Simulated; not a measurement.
# CrSmO3, PBE with spin-orbit coupling: a self-consistent calculation at fixed positions

Program: an electronic-structure code (development build), plane waves with its own PAW datasets. The cell is strained, with displaced atoms. It was generated, and needn't be a real material.

## Input

Lengths are in Å, energies in eV and positions fractional. Keys for the starting density, mixing and convergence are left out.

```yaml
crystal:
  lattice:
    - [3.82983, -0.023434, 0.024321]
    - [-0.023434, 3.848983, -0.034336]
    - [0.024321, -0.034336, 3.701058]
  atoms:
    - { symbol: Cr, position: [0.508063, 0.497532, 0.484841], spin: 3, spin_axis: [0.00657, -0.00928, 0.99994] }
    - { symbol: Sm, position: [0.999633, 0.001142, 0.006441], spin: 5, spin_axis: [0.00657, -0.00928, 0.99994] }
    - { symbol: O, position: [0.488258, 0.488293, 0.988526] }
    - { symbol: O, position: [0.996325, 0.482354, 0.508026] }
    - { symbol: O, position: [0.502387, 0.002655, 0.484841] }
kpoints:
  mp_grid: { grid: [5, 5, 5], shift: [0.0, 0.5, 0.5] }
magnetization:
  noncollinear: true
  spin_orbit: true
scf:
  occupations: { method: gaussian, width: 0.0864 }
hamiltonian:
  pseudopotentials: { kind: paw_fr }
  xc: pbe
basis:
  ecutwfc: 420
```

## Result

- Free energy: -13338.2984 eV per cell, -2667.6597 eV per atom (its zero depends on the PAW datasets)
- Energy extrapolated to zero smearing: -13338.2795 eV per cell
- Valence electrons: 48
- k-points at the start of the run: 125
- Spin: spinor wavefunctions
- Total spin moment of the cell: about (4.6, -4.6, 4.6) μB

Electrons near each atom are the smooth valence density's integral over a sphere (radii in Å: Cr 1.40, Sm 1.40, O 0.95). The spheres may overlap, only waves up to 11 Å⁻¹ are summed, and the values aren't ionic charges. The spin moments are the program's own, under a smooth weight round each atom that overlaps its neighbours', so an atom can show some of a neighbour's spin and they needn't add up to the total.

| Atom | Electrons | Spin moment (x, y, z), μB |
|---|---|---|
| Cr 1 | 14.97 | 1.25, -1.23, 1.24 |
| Sm 2 | 13.66 | 2.98, -2.94, 2.95 |
| O 3 | 5.79 | 0.20, -0.20, 0.20 |
| O 4 | 5.76 | 0.18, -0.18, 0.18 |
| O 5 | 5.75 | 0.17, -0.17, 0.17 |

Long-wave Fourier components of the smooth valence density, as the integral over the cell of the density times exp(-iG·r), in electrons:

| h k l | d, Å | Re | Im |
|---|---|---|---|
| 0 1 0 | 3.848 | -5.00 | -1.27 |
| 1 0 0 | 3.829 | -5.02 | 0.38 |
| 0 0 1 | 3.700 | -5.02 | -1.28 |
| 1 -1 0 | 2.731 | 12.4 | -0.14 |
| 1 1 0 | 2.698 | 12.3 | -0.16 |
| 0 1 -1 | 2.692 | 12.2 | 0.71 |
| 1 0 1 | 2.678 | 12.2 | -0.07 |
| 1 0 -1 | 2.644 | 11.9 | -1.69 |
| 0 1 1 | 2.643 | 12.0 | -0.10 |
| 1 -1 1 | 2.221 | 9.14 | -0.29 |
| 1 1 -1 | 2.184 | 8.92 | 1.62 |
| 1 1 1 | 2.176 | 8.81 | 0.55 |
| 1 -1 -1 | 2.175 | 8.95 | 0.78 |
| 0 2 0 | 1.924 | 19.6 | 1.09 |

This state isn't known to be the ground state. An open f shell has many self-consistent states, and a run often ends in a higher one.
